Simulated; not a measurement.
# Pt2Ba2, r2SCAN +U: a self-consistent calculation at fixed positions

Program: an electronic-structure code (development build), plane waves with its own PAW datasets. The cell is strained, with displaced atoms. It was generated, and needn't be a real material.

## Input

Lengths are in Å, energies in eV and positions fractional. Keys for the starting density, mixing and convergence are left out.

```yaml
crystal:
  lattice:
    - [2.535351, 4.279739, -0.051738]
    - [-2.533807, 4.278848, -0.032489]
    - [-0.020631, -0.052119, 5.563066]
  atoms:
    - { symbol: Pt, position: [0.994119, 0.004236, 0.99584] }
    - { symbol: Pt, position: [0.019207, 0.979778, 0.490572] }
    - { symbol: Ba, position: [0.329216, 0.313655, 0.259721] }
    - { symbol: Ba, position: [0.686325, 0.632849, 0.753721] }
kpoints:
  mp_grid: { grid: [4, 4, 3], shift: [0.0, 0.0, 0.0] }
magnetization:
  spin_polarized: false
scf:
  occupations: { method: tetrahedron }
  lower_state_search: "off"
hamiltonian:
  pseudopotentials: { kind: paw }
  xc: r2scan
  hubbard:
    projectors: all-electron-ortho-atomic
    sites: [{ species: Pt, l: d, u_eff: 4.5 }]
basis:
  ecutwfc: 500
```

## Result

- Free energy: -37004.2067 eV per cell, -9251.0517 eV per atom (its zero depends on the PAW datasets)
- Valence electrons: 56
- k-points at the start of the run: 26
- Spin: not polarised

Electrons near each atom are the smooth valence density's integral over a sphere (radii in Å: Pt 1.40, Ba 1.40). The spheres may overlap, only waves up to 11 Å⁻¹ are summed, and the values aren't ionic charges.

| Atom | Electrons |
|---|---|
| Pt 1 | 17.11 |
| Pt 2 | 17.12 |
| Ba 3 | 7.40 |
| Ba 4 | 7.40 |

Eigenvalues of the Hubbard occupation matrices (for one spin):

- Pt 1 5d: 0.92 0.97 0.97 0.97 0.98
- Pt 2 5d: 0.92 0.97 0.97 0.98 0.98

Long-wave Fourier components of the smooth valence density, as the integral over the cell of the density times exp(-iG·r), in electrons:

| h k l | d, Å | Re | Im |
|---|---|---|---|
| 0 0 1 | 5.562 | -0.24 | -0.50 |
| 1 0 0 | 4.362 | 23.5 | -0.95 |
| 0 1 0 | 4.361 | 22.4 | 0.40 |
| 1 1 0 | 4.279 | 22.5 | -0.47 |
| 1 0 -1 | 3.460 | 8.05 | 2.31 |
| 0 1 -1 | 3.437 | 7.17 | 0.00 |
| 0 1 1 | 3.426 | -6.84 | -3.18 |
| 1 1 -1 | 3.423 | -7.07 | -0.69 |
| 1 0 1 | 3.405 | -7.50 | 2.23 |
| 1 1 1 | 3.360 | 7.15 | 0.19 |
| 0 0 2 | 2.781 | 14.3 | 2.23 |
| 1 -1 0 | 2.534 | 22.4 | -2.63 |
| 2 1 0 | 2.486 | 22.0 | -0.29 |
| 1 2 0 | 2.486 | 21.8 | 2.27 |

This state isn't known to be the ground state.
